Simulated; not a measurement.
# I4PdCs2, PBE: a self-consistent calculation at fixed positions

Program: an electronic-structure code (development build), plane waves with its own PAW datasets. The cell is a known structure type with other elements put in, then strained and with its atoms displaced. It was generated, and needn't be a real material.

## Input

Lengths are in Å, energies in eV and positions fractional. Keys for the starting density, mixing and convergence are left out.

```yaml
crystal:
  lattice:
    - [8.123209, 0.171466, 0.007082]
    - [0.171466, 8.314058, 0.119942]
    - [0.004119, 0.069757, 4.687486]
  atoms:
    - { symbol: I, position: [0.237016, 0.239488, 0.026197] }
    - { symbol: I, position: [0.766527, 0.224319, 0.988676] }
    - { symbol: I, position: [0.750746, 0.775169, 0.998114] }
    - { symbol: I, position: [0.25179, 0.746684, 0.03647] }
    - { symbol: Pd, position: [0.0181, 0.012271, 0.006474] }
    - { symbol: Cs, position: [0.503728, 0.002448, 0.498266] }
    - { symbol: Cs, position: [0.012987, 0.504705, 0.48238] }
kpoints:
  mp_grid: { grid: [3, 2, 4], shift: [0.0, 0.0, 0.0] }
magnetization:
  spin_polarized: false
scf:
  occupations: { method: fermi_dirac }
  lower_state_search: "off"
hamiltonian:
  pseudopotentials: { kind: paw }
  xc: pbe
basis:
  ecutwfc: 420
```

## Result

- Free energy: -48372.2805 eV per cell, -6910.3258 eV per atom (its zero depends on the PAW datasets)
- Energy extrapolated to zero smearing: -48372.2716 eV per cell
- Valence electrons: 104
- k-points at the start of the run: 14
- Spin: not polarised

Electrons near each atom are the smooth valence density's integral over a sphere (radii in Å: I 1.40, Pd 1.40, Cs 1.40). The spheres may overlap, only waves up to 11 Å⁻¹ are summed, and the values aren't ionic charges.

| Atom | Electrons |
|---|---|
| I 1 | 15.12 |
| I 2 | 15.11 |
| I 3 | 15.08 |
| I 4 | 15.10 |
| Pd 5 | 17.08 |
| Cs 6 | 6.71 |
| Cs 7 | 6.71 |

Long-wave Fourier components of the smooth valence density, as its integral over the cell times exp(-iG·r), in electrons:

| h k l | d, Å | Re | Im |
|---|---|---|---|
| 0 1 0 | 8.306 | 22.6 | -1.10 |
| 1 0 0 | 8.118 | 19.5 | -2.37 |
| 1 1 0 | 5.930 | 2.90 | -0.86 |
| 1 -1 0 | 5.688 | 3.29 | 6.52 |
| 0 0 1 | 4.686 | 57.1 | -5.41 |
| 0 2 0 | 4.153 | -25.8 | -4.93 |
| 0 1 1 | 4.133 | 20.1 | -1.23 |
| 1 0 1 | 4.060 | 10.1 | -1.95 |
| 2 0 0 | 4.059 | -26.7 | -3.21 |
| 1 0 -1 | 4.057 | 22.1 | 0.21 |
| 0 1 -1 | 4.031 | 16.8 | -1.19 |
| 1 2 0 | 3.761 | 8.83 | -3.29 |
| 1 1 1 | 3.716 | 21.2 | -2.27 |
| 2 1 0 | 3.708 | 8.69 | -3.64 |

This state isn't known to be the ground state.
